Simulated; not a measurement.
# Pb2O7N2F2, r2SCAN: a self-consistent calculation at fixed positions

Program: an electronic-structure code (development build), plane waves with its own PAW datasets. The cell is a slab in vacuum. It was generated, and needn't be a real material.

## Input

Lengths are in Å, energies in eV and positions fractional. Keys for the starting density, mixing and convergence are left out.

```yaml
crystal:
  lattice:
    - [5.018544, 0.0, 0.0]
    - [-2.491264, -9.319126, 0.0]
    - [0.0, 0.0, 21.05602309]
  atoms:
    - { symbol: Pb, position: [0.127095, 0.262795, 0.40798572] }
    - { symbol: Pb, position: [0.970901, 0.927532, 0.50717563] }
    - { symbol: O, position: [0.384352, 0.415972, 0.51296027] }
    - { symbol: O, position: [0.061442, 0.776955, 0.40368497] }
    - { symbol: O, position: [0.70969, 0.44282, 0.44180273] }
    - { symbol: O, position: [0.363111, 0.748304, 0.47699897] }
    - { symbol: O, position: [0.782589, 0.57893, 0.52863477] }
    - { symbol: O, position: [0.45879, 0.937239, 0.59631503] }
    - { symbol: "N", position: [0.62872, 0.475297, 0.49423037] }
    - { symbol: "N", position: [0.244675, 0.717312, 0.42371458] }
    - { symbol: F, position: [0.77328, 0.013804, 0.40630225] }
    - { symbol: F, position: [0.852929, 0.174099, 0.50997789] }
    - { symbol: O, position: [0.33403, 0.096541, 0.460875] }
kpoints:
  mp_grid: { grid: [4, 2, 1], shift: [0.5, 0.5, 0.0] }
magnetization:
  spin_polarized: false
scf:
  occupations: { method: fermi_dirac, width: 0.0788 }
  lower_state_search: "off"
hamiltonian:
  pseudopotentials: { kind: paw }
  xc: r2scan
efield:
  axis: 3
  dipole_correction: true
  amplitude: -0.195
basis:
  ecutwfc: 500
```

## Result

- Free energy: -30188.6101 eV per cell, -2322.2008 eV per atom (its zero depends on the PAW datasets)
- Energy extrapolated to zero smearing: -30188.4021 eV per cell
- Valence electrons: 94
- k-points at the start of the run: 4
- Spin: not polarised

Electrons near each atom are the smooth valence density's integral over a sphere (radii in Å: Pb 1.40, O 0.95, N 1.02, F 0.96). The spheres may overlap, only waves up to 11 Å⁻¹ are summed, and the values aren't ionic charges.

| Atom | Electrons |
|---|---|
| Pb 1 | 11.67 |
| Pb 2 | 11.63 |
| O 3 | 5.86 |
| O 4 | 5.81 |
| O 5 | 5.97 |
| O 6 | 5.81 |
| O 7 | 5.78 |
| O 8 | 5.14 |
| N 9 | 6.48 |
| N 10 | 5.75 |
| F 11 | 6.61 |
| F 12 | 6.58 |
| O 13 | 5.34 |

Long-wave Fourier components of the smooth valence density, as its integral over the cell times exp(-iG·r), in electrons:

| h k l | d, Å | Re | Im |
|---|---|---|---|
| 0 0 1 | 21.056 | -86.2 | -15.5 |
| 0 0 2 | 10.528 | 65.7 | 25.7 |
| 0 1 0 | 9.319 | 10.5 | -1.68 |
| 0 1 1 | 8.522 | -12.4 | 1.27 |
| 0 1 -1 | 8.522 | -4.82 | 1.47 |
| 0 0 3 | 7.019 | -39.8 | -27.4 |
| 0 1 2 | 6.978 | 9.90 | -0.34 |
| 0 1 -2 | 6.978 | -2.23 | -0.91 |
| 0 1 3 | 5.606 | -4.28 | -0.72 |
| 0 1 -3 | 5.606 | 7.83 | 0.41 |
| 0 0 4 | 5.264 | 16.8 | 21.1 |
| 1 0 0 | 4.848 | 8.99 | -0.24 |
| 1 -1 0 | 4.844 | 8.80 | -0.81 |
| 1 0 1 | 4.725 | -11.2 | -8.63 |

This state isn't known to be the ground state.
